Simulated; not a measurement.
# Mn2C2O6, a composed functional +U: a self-consistent calculation at fixed positions

Program: an electronic-structure code (development build), plane waves with its own PAW datasets. The cell is a known structure type with other elements put in, at an estimated volume. It was generated, and needn't be a real material.

## Input

Lengths are in Å, energies in eV and positions fractional. Keys for the starting density, mixing and convergence are left out.

```yaml
crystal:
  lattice:
    - [4.5304917, 0.0, 0.0]
    - [-2.26524585, 3.92352346, 0.0]
    - [-2.26524585, 1.30784082, 4.89475873]
  atoms:
    - { symbol: Mn, position: [0.0, 0.0, 0.0] }
    - { symbol: Mn, position: [0.5, 0.5, 0.5] }
    - { symbol: C, position: [0.25, 0.75, 0.75] }
    - { symbol: C, position: [0.75, 0.25, 0.25] }
    - { symbol: O, position: [0.5274, 0.75, 0.75] }
    - { symbol: O, position: [0.25, 0.0274, 0.75] }
    - { symbol: O, position: [0.9726, 0.4726, 0.75] }
    - { symbol: O, position: [0.4726, 0.25, 0.25] }
    - { symbol: O, position: [0.75, 0.9726, 0.25] }
    - { symbol: O, position: [0.0274, 0.5274, 0.25] }
kpoints:
  mp_grid: { grid: [5, 5, 4], shift: [0.0, 0.0, 0.0] }
magnetization:
  spin_polarized: false
scf:
  occupations: { method: fermi_dirac }
  lower_state_search: "off"
hamiltonian:
  pseudopotentials: { kind: paw }
  xc:
    exchange: { pbe: { weight: 1.0, kappa: 0.584, mu: 0.1573 } }
    correlation: { pbe: { weight: 1.0, beta: 0.0865 } }
  hubbard:
    projectors: all-electron-ortho-atomic
    sites: [{ species: Mn, l: d, u_eff: 4.7 }]
basis:
  ecutwfc: 420
```

## Result

- Free energy: -11591.5550 eV per cell, -1159.1555 eV per atom (its zero depends on the PAW datasets)
- Energy extrapolated to zero smearing: -11591.4421 eV per cell
- Valence electrons: 74
- k-points at the start of the run: 33
- Spin: not polarised

Electrons near each atom are the smooth valence density's integral over a sphere (radii in Å: Mn 1.40, C 1.06, O 0.95). The spheres may overlap, only waves up to 11 Å⁻¹ are summed, and the values aren't ionic charges.

| Atom | Electrons |
|---|---|
| Mn 1 | 14.79 |
| Mn 2 | 14.79 |
| C 3 | 6.33 |
| C 4 | 6.33 |
| O 5 | 6.04 |
| O 6 | 6.04 |
| O 7 | 6.04 |
| O 8 | 6.04 |
| O 9 | 6.04 |
| O 10 | 6.04 |

Eigenvalues of the Hubbard occupation matrices (for one spin):

- Mn 1 3d: 0.14 0.14 0.54 0.99 0.99
- Mn 2 3d: 0.14 0.14 0.54 0.99 0.99

Long-wave Fourier components of the smooth valence density, as its integral over the cell times exp(-iG·r), in electrons:

| h k l | d, Å | Re | Im |
|---|---|---|---|
| 0 1 1 | 3.460 | 11.5 | 0.00 |
| 1 0 -1 | 3.460 | 11.5 | 0.00 |
| 1 -1 0 | 3.460 | 11.5 | 0.00 |
| 0 1 -1 | 2.681 | 28.2 | 0.00 |
| 1 0 1 | 2.681 | 28.2 | 0.00 |
| 1 -1 -2 | 2.681 | 28.2 | 0.00 |
| 0 0 2 | 2.447 | -7.80 | 0.00 |
| 1 1 0 | 2.265 | 10.5 | 0.00 |
| 1 -2 -1 | 2.265 | 10.5 | 0.00 |
| 2 -1 -1 | 2.265 | 10.5 | 0.00 |
| 1 1 1 | 2.056 | 14.4 | 0.00 |
| 1 1 -1 | 2.056 | -14.4 | 0.00 |
| 1 -2 0 | 2.056 | 14.4 | 0.00 |
| 1 -2 -2 | 2.056 | -14.4 | 0.00 |

This state isn't known to be the ground state.
